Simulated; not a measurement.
# TeClSe3Ti3, revPBE: a self-consistent calculation at fixed positions

Program: an electronic-structure code (development build), plane waves with its own PAW datasets. The cell is a known structure type with other elements put in, at an estimated volume. It was generated, and needn't be a real material.

## Input

Lengths are in Å, energies in eV and positions fractional. Keys for the starting density, mixing and convergence are left out.

```yaml
crystal:
  lattice:
    - [3.88383262, 2.24233385, 3.658537]
    - [-3.88383262, 2.24233385, 3.658537]
    - [0.0, -4.4846677, 3.658537]
  atoms:
    - { symbol: Te, position: [0.25, 0.25, 0.25] }
    - { symbol: Cl, position: [0.5705, 0.5705, 0.5705] }
    - { symbol: Se, position: [0.97437, 0.46562, 0.97437] }
    - { symbol: Se, position: [0.97437, 0.97437, 0.46562] }
    - { symbol: Se, position: [0.46562, 0.97437, 0.97437] }
    - { symbol: Ti, position: [0.76984, 0.19811, 0.76984] }
    - { symbol: Ti, position: [0.76984, 0.76984, 0.19811] }
    - { symbol: Ti, position: [0.19811, 0.76984, 0.76984] }
kpoints:
  mp_grid: { grid: [3, 3, 3], shift: [0.5, 0.5, 0.5] }
magnetization:
  spin_polarized: false
scf:
  occupations: { method: methfessel_paxton, width: 0.0852 }
  lower_state_search: "off"
hamiltonian:
  pseudopotentials: { kind: paw }
  xc: revpbe
basis:
  ecutwfc: 420
```

## Result

- Free energy: -31998.4966 eV per cell, -3999.8121 eV per atom (its zero depends on the PAW datasets)
- Energy extrapolated to zero smearing: -31998.4940 eV per cell
- Valence electrons: 107
- k-points at the start of the run: 6
- Spin: not polarised

Electrons near each atom are the smooth valence density's integral over a sphere (radii in Å: Te 1.40, Cl 1.28, Se 1.40, Ti 1.40). The spheres may overlap, only waves up to 11 Å⁻¹ are summed, and the values aren't ionic charges.

| Atom | Electrons |
|---|---|
| Te 1 | 14.23 |
| Cl 2 | 6.28 |
| Se 3 | 15.37 |
| Se 4 | 15.37 |
| Se 5 | 15.37 |
| Ti 6 | 10.93 |
| Ti 7 | 10.93 |
| Ti 8 | 10.93 |

Long-wave Fourier components of the smooth valence density, as its integral over the cell times exp(-iG·r), in electrons:

| h k l | d, Å | Re | Im |
|---|---|---|---|
| 0 0 1 | 5.735 | 14.8 | 1.10 |
| 0 1 0 | 5.735 | 14.8 | 1.10 |
| 1 0 0 | 5.735 | 14.8 | 1.10 |
| 0 1 1 | 4.252 | -11.6 | -3.23 |
| 1 0 1 | 4.252 | -11.6 | -3.23 |
| 1 1 0 | 4.252 | -11.6 | -3.23 |
| 0 1 -1 | 3.884 | -3.27 | 0.00 |
| 1 0 -1 | 3.884 | -3.27 | 0.00 |
| 1 -1 0 | 3.884 | -3.27 | 0.00 |
| 1 1 1 | 3.659 | -34.2 | 21.3 |
| 1 1 -1 | 3.216 | -36.2 | -35.2 |
| 1 -1 1 | 3.216 | -36.2 | -35.2 |
| 1 -1 -1 | 3.216 | -36.2 | 35.2 |
| 0 0 2 | 2.868 | 3.62 | 7.87 |

This state isn't known to be the ground state.
